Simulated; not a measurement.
# Mn6Ge6Mg, PBE: a self-consistent calculation at fixed positions

Program: an electronic-structure code (development build), plane waves with its own PAW datasets. The cell is a known structure type with other elements put in, then strained and with its atoms displaced. It was generated, and needn't be a real material.

## Input

Lengths are in Å, energies in eV and positions fractional. Keys for the starting density, mixing and convergence are left out.

```yaml
crystal:
  lattice:
    - [2.632075, 4.495984, -0.067979]
    - [-2.6383, 4.499578, -0.014757]
    - [-0.084501, -0.075842, 8.363506]
  atoms:
    - { symbol: Mn, position: [0.495164, 0.510781, 0.247403] }
    - { symbol: Mn, position: [0.488829, 0.004745, 0.250243] }
    - { symbol: Mn, position: [0.994037, 0.491033, 0.247249] }
    - { symbol: Mn, position: [0.004917, 0.491979, 0.75288] }
    - { symbol: Mn, position: [0.489789, 0.000722, 0.752816] }
    - { symbol: Mn, position: [0.507013, 0.494004, 0.759862] }
    - { symbol: Ge, position: [0.332002, 0.351564, 0.991251] }
    - { symbol: Ge, position: [0.647659, 0.672445, 0.002452] }
    - { symbol: Mg, position: [0.998516, 0.009342, 0.995142] }
    - { symbol: Ge, position: [0.996247, 0.015995, 0.343378] }
    - { symbol: Ge, position: [0.00791, 0.998196, 0.657331] }
    - { symbol: Ge, position: [0.336123, 0.327099, 0.502486] }
    - { symbol: Ge, position: [0.662065, 0.669371, 0.494749] }
kpoints:
  mp_grid: { grid: [4, 4, 2], shift: [0.5, 0.5, 0.5] }
magnetization:
  spin_polarized: false
scf:
  occupations: { method: fermi_dirac }
  lower_state_search: "off"
hamiltonian:
  pseudopotentials: { kind: paw }
  xc: pbe
basis:
  ecutwfc: 420
```

## Result

- Free energy: -51086.1141 eV per cell, -3929.7011 eV per atom (its zero depends on the PAW datasets)
- Energy extrapolated to zero smearing: -51085.7514 eV per cell
- Valence electrons: 184
- k-points at the start of the run: 16
- Spin: not polarised

Electrons near each atom are the smooth valence density's integral over a sphere (radii in Å: Mn 1.40, Ge 1.40, Mg 1.40). The spheres may overlap, only waves up to 11 Å⁻¹ are summed, and the values aren't ionic charges.

| Atom | Electrons |
|---|---|
| Mn 1 | 14.69 |
| Mn 2 | 14.68 |
| Mn 3 | 14.67 |
| Mn 4 | 14.68 |
| Mn 5 | 14.70 |
| Mn 6 | 14.72 |
| Ge 7 | 13.16 |
| Ge 8 | 13.15 |
| Mg 9 | 8.79 |
| Ge 10 | 12.93 |
| Ge 11 | 12.92 |
| Ge 12 | 12.97 |
| Ge 13 | 12.98 |

Long-wave Fourier components of the smooth valence density, as its integral over the cell times exp(-iG·r), in electrons:

| h k l | d, Å | Re | Im |
|---|---|---|---|
| 0 0 1 | 8.361 | -3.35 | 0.59 |
| 0 1 0 | 4.550 | -17.2 | -2.12 |
| 1 0 0 | 4.543 | -18.5 | -2.55 |
| 1 1 0 | 4.497 | -15.0 | -5.07 |
| 0 0 2 | 4.181 | -29.3 | 3.45 |
| 1 0 -1 | 4.037 | -7.38 | -0.64 |
| 0 1 1 | 4.010 | -5.80 | 1.19 |
| 1 1 -1 | 3.991 | 0.51 | 0.38 |
| 0 1 -1 | 3.983 | -7.79 | 0.93 |
| 1 0 1 | 3.948 | -3.96 | -0.26 |
| 1 1 1 | 3.931 | -4.60 | 0.68 |
| 1 0 -2 | 3.118 | 0.00 | 2.12 |
| 0 1 2 | 3.091 | 2.22 | 0.99 |
| 1 1 -2 | 3.090 | 2.74 | 2.20 |

This state isn't known to be the ground state.
